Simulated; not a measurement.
# Ge2Zn2Na4, r2SCAN: a self-consistent calculation at fixed positions

Program: an electronic-structure code (development build), plane waves with its own PAW datasets. The cell is disordered. It was generated, and needn't be a real material.

## Input

Lengths are in Å, energies in eV and positions fractional. Keys for the starting density, mixing and convergence are left out.

```yaml
crystal:
  lattice:
    - [6.981771, -0.65372, 0.19667]
    - [0.300978, 5.568102, 0.50129]
    - [0.337608, -0.001727, 5.26512]
  atoms:
    - { symbol: Ge, position: [0.062256, 0.519176, 0.868911] }
    - { symbol: Ge, position: [0.661227, 0.799186, 0.013435] }
    - { symbol: Zn, position: [0.300355, 0.852964, 0.412343] }
    - { symbol: Zn, position: [0.868783, 0.802059, 0.560787] }
    - { symbol: Na, position: [0.145983, 0.016653, 0.913529] }
    - { symbol: Na, position: [0.521931, 0.40599, 0.732678] }
    - { symbol: Na, position: [0.181333, 0.351599, 0.372082] }
    - { symbol: Na, position: [0.754327, 0.258295, 0.216159] }
kpoints:
  mp_grid: { grid: [3, 3, 4], shift: [0.5, 0.0, 0.0] }
magnetization:
  spin_polarized: false
scf:
  occupations: { method: fermi_dirac, width: 0.0168 }
  lower_state_search: "off"
hamiltonian:
  pseudopotentials: { kind: paw }
  xc: r2scan
basis:
  ecutwfc: 500
```

## Result

- Free energy: -21209.8193 eV per cell, -2651.2274 eV per atom (its zero depends on the PAW datasets)
- Energy extrapolated to zero smearing: -21209.8181 eV per cell
- Valence electrons: 88
- k-points at the start of the run: 19
- Spin: not polarised

Electrons near each atom are the smooth valence density's integral over a sphere (radii in Å: Ge 1.40, Zn 1.40, Na 1.40). The spheres may overlap, only waves up to 11 Å⁻¹ are summed, and the values aren't ionic charges.

| Atom | Electrons |
|---|---|
| Ge 1 | 12.75 |
| Ge 2 | 12.58 |
| Zn 3 | 10.96 |
| Zn 4 | 11.01 |
| Na 5 | 8.31 |
| Na 6 | 8.21 |
| Na 7 | 8.31 |
| Na 8 | 8.27 |

Long-wave Fourier components of the smooth valence density, as its integral over the cell times exp(-iG·r), in electrons:

| h k l | d, Å | Re | Im |
|---|---|---|---|
| 1 0 0 | 6.978 | 9.82 | -1.06 |
| 0 1 0 | 5.569 | -2.54 | 12.3 |
| 0 0 1 | 5.229 | 3.94 | 4.84 |
| 1 -1 0 | 4.453 | 2.84 | 0.69 |
| 1 0 1 | 4.391 | 1.02 | 14.2 |
| 1 1 0 | 4.259 | -9.40 | 1.14 |
| 0 1 1 | 4.010 | -8.58 | -10.4 |
| 1 0 -1 | 4.005 | -0.73 | 4.05 |
| 0 1 -1 | 3.641 | 4.19 | 7.51 |
| 1 1 1 | 3.539 | -18.3 | -10.6 |
| 2 0 0 | 3.489 | -11.9 | -16.1 |
| 1 -1 -1 | 3.417 | -10.6 | -4.09 |
| 1 -1 1 | 3.364 | 8.99 | 19.0 |
| 1 1 -1 | 3.108 | 2.51 | -2.96 |

This state isn't known to be the ground state.
